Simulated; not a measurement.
# MnAuSb, PBE: a self-consistent calculation at fixed positions

Program: an electronic-structure code (development build), plane waves with its own PAW datasets. The cell matches entry 1510238 of the Crystallography Open Database, at 0.987 times its volume per atom.

## Input

Lengths are in Å, energies in eV and positions fractional. Keys for the starting density, mixing and convergence are left out.

```yaml
crystal:
  lattice:
    - [0.0, 3.172758, 3.172758]
    - [3.172758, 0.0, 3.172758]
    - [3.172758, 3.172758, 0.0]
  atoms:
    - { symbol: Mn, position: [0.5, 0.5, 0.5] }
    - { symbol: Au, position: [0.25, 0.25, 0.25] }
    - { symbol: Sb, position: [0.0, 0.0, 0.0] }
kpoints:
  mp_grid: { grid: [5, 5, 5], shift: [0.0, 0.0, 0.0] }
magnetization:
  spin_polarized: false
scf:
  occupations: { method: fermi_dirac }
  lower_state_search: "off"
hamiltonian:
  pseudopotentials: { kind: paw }
  xc: pbe
basis:
  ecutwfc: 420
```

## Result

- Free energy: -23530.3052 eV per cell, -7843.4351 eV per atom (its zero depends on the PAW datasets)
- Energy extrapolated to zero smearing: -23530.1448 eV per cell
- Valence electrons: 49
- k-points at the start of the run: 10
- Spin: not polarised

Electrons near each atom are the smooth valence density's integral over a sphere (radii in Å: Mn 1.40, Au 1.40, Sb 1.40). The spheres may overlap, only waves up to 11 Å⁻¹ are summed, and the values aren't ionic charges.

| Atom | Electrons |
|---|---|
| Mn 1 | 14.14 |
| Au 2 | 18.03 |
| Sb 3 | 13.10 |

Long-wave Fourier components of the smooth valence density, as its integral over the cell times exp(-iG·r), in electrons:

| h k l | d, Å | Re | Im |
|---|---|---|---|
| 0 0 1 | 3.664 | -1.34 | -13.6 |
| 0 1 0 | 3.664 | -1.34 | -13.6 |
| 1 0 0 | 3.664 | -1.34 | -13.6 |
| 1 1 1 | 3.664 | -1.34 | 13.6 |
| 0 1 1 | 3.173 | 7.72 | 0.00 |
| 1 0 1 | 3.173 | 7.72 | 0.00 |
| 1 1 0 | 3.173 | 7.72 | 0.00 |
| 0 1 -1 | 2.244 | 23.4 | 0.00 |
| 1 0 -1 | 2.244 | 23.4 | 0.00 |
| 1 2 1 | 2.244 | 23.4 | 0.00 |
| 1 -1 0 | 2.244 | 23.4 | 0.00 |
| 2 1 1 | 2.244 | 23.4 | 0.00 |
| 1 1 2 | 2.244 | 23.4 | 0.00 |
| 0 2 1 | 1.913 | -1.68 | 6.41 |

This state isn't known to be the ground state.
